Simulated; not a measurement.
# Cd3Zr, PBE with spin-orbit coupling: a self-consistent calculation at fixed positions

Program: an electronic-structure code (development build), plane waves with its own PAW datasets. The cell is strained, with displaced atoms. It was generated, and needn't be a real material.

## Input

Lengths are in Å, energies in eV and positions fractional. Keys for the starting density, mixing and convergence are left out.

```yaml
crystal:
  lattice:
    - [4.411162, -0.027944, 0.014757]
    - [-0.027944, 4.402963, 0.064881]
    - [0.014396, 0.063292, 4.241611]
  atoms:
    - { symbol: Cd, position: [0.003079, 0.485115, 0.457092] }
    - { symbol: Cd, position: [0.490743, 0.975774, 0.539899] }
    - { symbol: Cd, position: [0.531427, 0.479177, 0.97328] }
    - { symbol: Zr, position: [0.984769, 0.994848, 0.999413] }
kpoints:
  mp_grid: { grid: [4, 4, 4], shift: [0.0, 0.5, 0.0] }
magnetization:
  noncollinear: true
  spin_orbit: true
scf:
  occupations: { method: fermi_dirac }
hamiltonian:
  pseudopotentials: { kind: paw_fr }
  xc: pbe
basis:
  ecutwfc: 420
```

## Result

- Free energy: -28956.3070 eV per cell, -7239.0768 eV per atom (its zero depends on the PAW datasets)
- Energy extrapolated to zero smearing: -28956.2558 eV per cell
- Valence electrons: 72
- k-points at the start of the run: 32
- Spin: spinor wavefunctions, with every site's spin moment under 0.01 μB

Electrons near each atom are the smooth valence density's integral over a sphere (radii in Å: Cd 1.40, Zr 1.40). The spheres may overlap, only waves up to 11 Å⁻¹ are summed, and the values aren't ionic charges.

| Atom | Electrons |
|---|---|
| Cd 1 | 18.89 |
| Cd 2 | 18.90 |
| Cd 3 | 18.89 |
| Zr 4 | 9.97 |

Long-wave Fourier components of the smooth valence density, as its integral over the cell times exp(-iG·r), in electrons:

| h k l | d, Å | Re | Im |
|---|---|---|---|
| 1 0 0 | 4.411 | -7.70 | 2.75 |
| 0 1 0 | 4.401 | -7.98 | -0.92 |
| 0 0 1 | 4.240 | -7.14 | 2.43 |
| 1 -1 0 | 3.136 | -8.32 | -1.21 |
| 0 1 1 | 3.100 | -7.93 | 2.42 |
| 1 1 0 | 3.096 | -7.44 | -4.03 |
| 1 0 1 | 3.068 | -7.54 | -5.00 |
| 1 0 -1 | 3.046 | -6.88 | 13.4 |
| 0 1 -1 | 3.009 | -6.78 | -7.01 |
| 1 -1 -1 | 2.541 | 37.7 | -7.92 |
| 1 1 1 | 2.532 | 39.2 | 5.30 |
| 1 -1 1 | 2.502 | 38.5 | -3.68 |
| 1 1 -1 | 2.470 | 37.3 | 0.77 |
| 2 0 0 | 2.205 | 33.8 | -2.44 |

This state isn't known to be the ground state.
